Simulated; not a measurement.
# Co2O6BaPr, PBE: a self-consistent calculation at fixed positions

Program: an electronic-structure code (development build), plane waves with its own PAW datasets. The cell is strained, with displaced atoms. It was generated, and needn't be a real material.

## Input

Lengths are in Å, energies in eV and positions fractional. Keys for the starting density, mixing and convergence are left out.

```yaml
crystal:
  lattice:
    - [3.949414, -0.048325, -0.056298]
    - [-0.048325, 3.902669, 0.071107]
    - [-0.109933, 0.138852, 8.30621]
  atoms:
    - { symbol: Co, position: [0.483464, 0.479938, 0.254342] }
    - { symbol: Co, position: [0.511387, 0.484817, 0.745995] }
    - { symbol: O, position: [0.517472, 0.000124, 0.214871] }
    - { symbol: O, position: [0.027247, 0.508573, 0.213668] }
    - { symbol: O, position: [0.523958, 0.99687, 0.766847] }
    - { symbol: O, position: [0.997934, 0.477122, 0.779391] }
    - { symbol: Ba, position: [0.998846, 0.964927, 0.000615] }
    - { symbol: Pr, position: [0.007941, 0.979145, 0.494896] }
    - { symbol: O, position: [0.532009, 0.538904, 0.011182] }
    - { symbol: O, position: [0.501153, 0.477247, 0.494955] }
kpoints:
  mp_grid: { grid: [5, 5, 2], shift: [0.5, 0.0, 0.0] }
magnetization:
  spin_polarized: false
scf:
  occupations: { method: fermi_dirac }
  lower_state_search: "off"
hamiltonian:
  pseudopotentials: { kind: paw }
  xc: pbe
basis:
  ecutwfc: 420
```

## Result

- Free energy: -26540.8914 eV per cell, -2654.0891 eV per atom (its zero depends on the PAW datasets)
- Energy extrapolated to zero smearing: -26540.4987 eV per cell
- Valence electrons: 93
- k-points at the start of the run: 26
- Spin: not polarised

Electrons near each atom are the smooth valence density's integral over a sphere (radii in Å: Co 1.39, O 0.95, Ba 1.40, Pr 1.40). The spheres may overlap, only waves up to 11 Å⁻¹ are summed, and the values aren't ionic charges.

| Atom | Electrons |
|---|---|
| Co 1 | 17.25 |
| Co 2 | 16.97 |
| O 3 | 5.57 |
| O 4 | 5.59 |
| O 5 | 5.58 |
| O 6 | 5.57 |
| Ba 7 | 7.51 |
| Pr 8 | 10.14 |
| O 9 | 5.53 |
| O 10 | 5.58 |

Long-wave Fourier components of the smooth valence density, as its integral over the cell times exp(-iG·r), in electrons:

| h k l | d, Å | Re | Im |
|---|---|---|---|
| 0 0 1 | 8.300 | 0.77 | -0.81 |
| 0 0 2 | 4.150 | -23.7 | -1.42 |
| 1 0 0 | 3.947 | -25.0 | 0.78 |
| 0 1 0 | 3.900 | -24.9 | -0.82 |
| 1 0 -1 | 3.603 | 2.44 | 1.07 |
| 0 1 1 | 3.578 | -1.33 | 2.30 |
| 1 0 1 | 3.528 | -4.31 | 1.61 |
| 0 1 -1 | 3.484 | -2.35 | 1.68 |
| 1 0 -2 | 2.899 | 24.4 | -0.62 |
| 0 1 2 | 2.892 | 24.3 | 4.79 |
| 1 0 2 | 2.823 | 23.8 | 1.78 |
| 1 -1 0 | 2.808 | 23.4 | -2.02 |
| 0 1 -2 | 2.794 | 22.6 | 4.67 |
| 0 0 3 | 2.767 | -8.81 | -2.80 |

This state isn't known to be the ground state.
